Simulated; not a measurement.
# LuF3K, Hartree-Fock: a self-consistent calculation at fixed positions

Program: an electronic-structure code (development build), plane waves with its own PAW datasets. The cell is a known structure type with other elements put in, at an estimated volume. It was generated, and needn't be a real material.

## Input

Lengths are in Å, energies in eV and positions fractional. Keys for the starting density, mixing and convergence are left out.

```yaml
crystal:
  lattice:
    - [4.280162, 0.0, 0.0]
    - [0.0, 4.280162, 0.0]
    - [0.0, 0.0, 4.280162]
  atoms:
    - { symbol: Lu, position: [0.5, 0.5, 0.5] }
    - { symbol: F, position: [0.5, 0.5, 0.0] }
    - { symbol: F, position: [0.0, 0.5, 0.5] }
    - { symbol: F, position: [0.5, 0.0, 0.5] }
    - { symbol: K, position: [0.0, 0.0, 0.0] }
kpoints:
  mp_grid: { grid: [3, 3, 3], shift: [0, 0, 0] }
magnetization:
  spin_polarized: false
scf:
  occupations: { method: gaussian, width: 0.253 }
hamiltonian:
  pseudopotentials: { kind: paw }
  xc: hf
basis:
  ecutwfc: 420
```

## Result

The hybrid ran on the mesh above. Its free energy and density were then corrected to a 4×4×4 mesh, by adding the change that a PBE run showed between the two meshes.

- Free energy: -18534.7521 eV per cell, -3706.9504 eV per atom (its zero depends on the PAW datasets)
- Valence electrons: 55
- k-points at the start of the run: 4
- Spin: not polarised

Electrons near each atom are the smooth valence density's integral over a sphere (radii in Å: Lu 1.40, F 0.96, K 1.40). The spheres may overlap, only waves up to 11 Å⁻¹ are summed, and the values aren't ionic charges.

| Atom | Electrons |
|---|---|
| Lu 1 | 22.98 |
| F 2 | 6.89 |
| F 3 | 6.89 |
| F 4 | 6.89 |
| K 5 | 7.90 |

Long-wave Fourier components of the smooth valence density, as its integral over the cell times exp(-iG·r), in electrons:

| h k l | d, Å | Re | Im |
|---|---|---|---|
| 0 0 1 | 4.280 | -19.9 | 0.00 |
| 0 1 0 | 4.280 | -19.9 | 0.00 |
| 1 0 0 | 4.280 | -19.9 | 0.00 |
| 0 1 1 | 3.026 | 16.7 | 0.00 |
| 0 1 -1 | 3.026 | 16.7 | 0.00 |
| 1 0 1 | 3.026 | 16.7 | 0.00 |
| 1 0 -1 | 3.026 | 16.7 | 0.00 |
| 1 1 0 | 3.026 | 16.7 | 0.00 |
| 1 -1 0 | 3.026 | 16.7 | 0.00 |
| 1 1 1 | 2.471 | 3.70 | 0.00 |
| 1 1 -1 | 2.471 | 3.70 | 0.00 |
| 1 -1 1 | 2.471 | 3.70 | 0.00 |
| 1 -1 -1 | 2.471 | 3.70 | 0.00 |
| 0 0 2 | 2.140 | 30.0 | 0.00 |

This state isn't known to be the ground state.
